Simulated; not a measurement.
# O6W2, PBE with spin-orbit coupling: a self-consistent calculation at fixed positions

Program: an electronic-structure code (development build), plane waves with its own PAW datasets. The cell is strained, with displaced atoms. It was generated, and needn't be a real material.

## Input

Lengths are in Å, energies in eV and positions fractional. Keys for the starting density, mixing and convergence are left out.

```yaml
crystal:
  lattice:
    - [5.45314491, 0.08040613, 0.06363421]
    - [0.08040613, 5.47399205, -0.06397231]
    - [0.04287696, -0.04310477, 3.63132113]
  atoms:
    - { symbol: O, position: [0.24576295, 0.24699743, 0.47863992] }
    - { symbol: O, position: [0.74459603, 0.77311289, 0.4999454] }
    - { symbol: W, position: [0.25383886, 0.25916738, 0.95185224], spin: 1, spin_axis: [0.01181, -0.01187, 0.99986] }
    - { symbol: W, position: [0.75800508, 0.74352888, 0.09218681], spin: 1, spin_axis: [0.01181, -0.01187, 0.99986] }
    - { symbol: O, position: [0.99395947, 0.00906214, 0.00202427] }
    - { symbol: O, position: [0.49407886, 0.00240122, 0.97781082] }
    - { symbol: O, position: [0.47341283, 0.50993893, 0.0064963] }
    - { symbol: O, position: [0.00609869, 0.492608, 0.00959364] }
kpoints:
  mp_grid: { grid: [4, 4, 5], shift: [0.5, 0.0, 0.0] }
magnetization:
  noncollinear: true
  spin_orbit: true
scf:
  occupations: { method: fermi_dirac }
hamiltonian:
  pseudopotentials: { kind: paw_fr }
  xc: pbe
basis:
  ecutwfc: 420
```

## Result

- Free energy: -24222.1530 eV per cell, -3027.7691 eV per atom (its zero depends on the PAW datasets)
- Energy extrapolated to zero smearing: -24222.1520 eV per cell
- Valence electrons: 64
- k-points at the start of the run: 80
- Spin: spinor wavefunctions, with every site's spin moment under 0.01 μB

Electrons near each atom are the smooth valence density's integral over a sphere (radii in Å: O 0.95, W 1.40). The spheres may overlap, only waves up to 11 Å⁻¹ are summed, and the values aren't ionic charges.

| Atom | Electrons |
|---|---|
| O 1 | 5.98 |
| O 2 | 6.30 |
| W 3 | 14.07 |
| W 4 | 14.32 |
| O 5 | 5.70 |
| O 6 | 5.74 |
| O 7 | 5.76 |
| O 8 | 5.86 |

Long-wave Fourier components of the smooth valence density, as its integral over the cell times exp(-iG·r), in electrons:

| h k l | d, Å | Re | Im |
|---|---|---|---|
| 0 1 0 | 5.471 | -0.07 | -0.46 |
| 1 0 0 | 5.450 | 0.30 | -1.26 |
| 1 1 0 | 3.920 | -28.0 | 1.47 |
| 1 -1 0 | 3.805 | 27.3 | 2.21 |
| 0 0 1 | 3.630 | 25.2 | -2.67 |
| 0 1 -1 | 3.059 | -7.00 | -2.05 |
| 1 0 1 | 3.055 | 5.83 | -2.77 |
| 0 1 1 | 2.992 | 4.07 | 0.06 |
| 1 0 -1 | 2.988 | -5.18 | -0.64 |
| 0 2 0 | 2.736 | -4.21 | 0.54 |
| 2 0 0 | 2.725 | -4.55 | 2.19 |
| 1 -1 1 | 2.671 | 2.54 | -2.29 |
| 1 1 1 | 2.663 | -2.97 | 2.14 |
| 1 1 -1 | 2.663 | -2.76 | -1.08 |

This state isn't known to be the ground state.
